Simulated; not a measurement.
# Lu2, r2SCAN: a self-consistent calculation at fixed positions

Program: an electronic-structure code (development build), plane waves with its own PAW datasets. The cell is strained, with displaced atoms. It was generated, and needn't be a real material.

## Input

Lengths are in Å, energies in eV and positions fractional. Keys for the starting density, mixing and convergence are left out.

```yaml
crystal:
  lattice:
    - [1.828083, 3.131605, -0.038205]
    - [-1.840722, 3.138902, -0.040282]
    - [0.003295, -0.071889, 5.71877]
  atoms:
    - { symbol: Lu, position: [0.260017, 0.424889, 0.280999] }
    - { symbol: Lu, position: [0.638786, 0.734468, 0.773156] }
kpoints:
  mp_grid: { grid: [6, 6, 3], shift: [0.5, 0.5, 0.0] }
magnetization:
  spin_polarized: false
scf:
  occupations: { method: cold, width: 0.2335 }
  lower_state_search: "off"
hamiltonian:
  pseudopotentials: { kind: paw }
  xc: r2scan
basis:
  ecutwfc: 500
```

## Result

- Free energy: -29487.2309 eV per cell, -14743.6155 eV per atom (its zero depends on the PAW datasets)
- Energy extrapolated to zero smearing: -29487.2273 eV per cell
- Valence electrons: 50
- k-points at the start of the run: 54
- Spin: not polarised

Electrons near each atom are the smooth valence density's integral over a sphere (radii in Å: Lu 1.40). The spheres may overlap, only waves up to 11 Å⁻¹ are summed, and the values aren't ionic charges.

| Atom | Electrons |
|---|---|
| Lu 1 | 22.72 |
| Lu 2 | 22.72 |

Long-wave Fourier components of the smooth valence density, as its integral over the cell times exp(-iG·r), in electrons:

| h k l | d, Å | Re | Im |
|---|---|---|---|
| 0 0 1 | 5.717 | -1.08 | 0.18 |
| 0 1 0 | 3.172 | -17.4 | 9.52 |
| 1 0 0 | 3.161 | -12.4 | -4.09 |
| 1 1 0 | 3.135 | -19.2 | 3.55 |
| 0 0 2 | 2.859 | -31.2 | 11.1 |
| 0 1 -1 | 2.790 | 26.0 | -8.91 |
| 1 0 -1 | 2.780 | 27.0 | 14.3 |
| 1 1 -1 | 2.778 | -26.6 | 0.34 |
| 0 1 1 | 2.758 | -20.7 | 16.4 |
| 1 0 1 | 2.753 | -29.5 | -4.39 |
| 1 1 1 | 2.720 | 25.5 | -9.39 |
| 1 1 -2 | 2.139 | 16.0 | 2.54 |
| 0 1 -2 | 2.138 | 14.0 | -2.26 |
| 1 0 -2 | 2.133 | 6.98 | 5.40 |

This state isn't known to be the ground state.
